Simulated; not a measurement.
# Si4Pb2Zn10, r2SCAN: a self-consistent calculation at fixed positions

Program: an electronic-structure code (development build), plane waves with its own PAW datasets. The cell is a known structure type with other elements put in, at an estimated volume, with no exact symmetry. It was generated, and needn't be a real material.

## Input

Lengths are in Å, energies in eV and positions fractional. Keys for the starting density, mixing and convergence are left out.

```yaml
crystal:
  lattice:
    - [4.15832237, -0.00976415, -0.05108134]
    - [2.09735197, -7.92997825, -0.04419349]
    - [0.10441434, -0.02046525, -8.22663669]
  atoms:
    - { symbol: Si, position: [0.841251, 0.374474, 0.696768] }
    - { symbol: Si, position: [0.111097, 0.59348, 0.258364] }
    - { symbol: Si, position: [0.994889, 0.000496, 0.98482] }
    - { symbol: Si, position: [0.963545, 0.021557, 0.500608] }
    - { symbol: Pb, position: [0.413401, 0.078405, 0.768999] }
    - { symbol: Pb, position: [0.572398, 0.893745, 0.2509] }
    - { symbol: Zn, position: [0.241572, 0.618144, 0.906424] }
    - { symbol: Zn, position: [0.762734, 0.406186, 0.392276] }
    - { symbol: Zn, position: [0.759423, 0.376362, 0.093928] }
    - { symbol: Zn, position: [0.182457, 0.580545, 0.635562] }
    - { symbol: Zn, position: [0.369763, 0.300344, 0.956279] }
    - { symbol: Zn, position: [0.665636, 0.706239, 0.480517] }
    - { symbol: Zn, position: [0.608195, 0.707029, 0.006119] }
    - { symbol: Zn, position: [0.292688, 0.299033, 0.50411] }
    - { symbol: Zn, position: [0.598555, 0.768894, 0.755147] }
    - { symbol: Zn, position: [0.366354, 0.210042, 0.256033] }
kpoints:
  mp_grid: { grid: [5, 3, 3], shift: [0.0, 0.0, 0.5] }
magnetization:
  spin_polarized: false
scf:
  occupations: { method: fermi_dirac }
  lower_state_search: "off"
hamiltonian:
  pseudopotentials: { kind: paw }
  xc: r2scan
basis:
  ecutwfc: 500
```

## Result

- Free energy: -59643.3077 eV per cell, -3727.7067 eV per atom (its zero depends on the PAW datasets)
- Energy extrapolated to zero smearing: -59643.2221 eV per cell
- Valence electrons: 164
- k-points at the start of the run: 23
- Spin: not polarised

Electrons near each atom are the smooth valence density's integral over a sphere (radii in Å: Si 1.40, Pb 1.40, Zn 1.40). The spheres may overlap, only waves up to 11 Å⁻¹ are summed, and the values aren't ionic charges.

| Atom | Electrons |
|---|---|
| Si 1 | 3.17 |
| Si 2 | 3.05 |
| Si 3 | 2.96 |
| Si 4 | 2.84 |
| Pb 5 | 12.34 |
| Pb 6 | 12.31 |
| Zn 7 | 11.74 |
| Zn 8 | 11.58 |
| Zn 9 | 11.40 |
| Zn 10 | 11.51 |
| Zn 11 | 11.64 |
| Zn 12 | 11.64 |
| Zn 13 | 11.93 |
| Zn 14 | 11.78 |
| Zn 15 | 11.76 |
| Zn 16 | 11.52 |

Long-wave Fourier components of the smooth valence density, as its integral over the cell times exp(-iG·r), in electrons:

| h k l | d, Å | Re | Im |
|---|---|---|---|
| 0 0 1 | 8.225 | 2.29 | 3.02 |
| 0 1 0 | 7.925 | -22.0 | 0.33 |
| 0 1 1 | 5.720 | -14.0 | 0.73 |
| 0 1 -1 | 5.693 | 18.3 | 4.22 |
| 0 0 2 | 4.112 | 7.16 | 9.17 |
| 1 1 0 | 4.026 | -35.7 | -5.75 |
| 1 0 0 | 4.017 | -40.6 | -2.58 |
| 0 2 0 | 3.962 | -28.2 | 0.64 |
| 0 1 2 | 3.657 | -28.0 | -0.86 |
| 1 1 1 | 3.653 | 0.66 | 1.15 |
| 0 1 -2 | 3.643 | -29.1 | -3.99 |
| 1 0 1 | 3.642 | 9.92 | -1.92 |
| 1 1 -1 | 3.580 | 21.7 | 1.28 |
| 1 0 -1 | 3.577 | -29.0 | -2.43 |

This state isn't known to be the ground state.
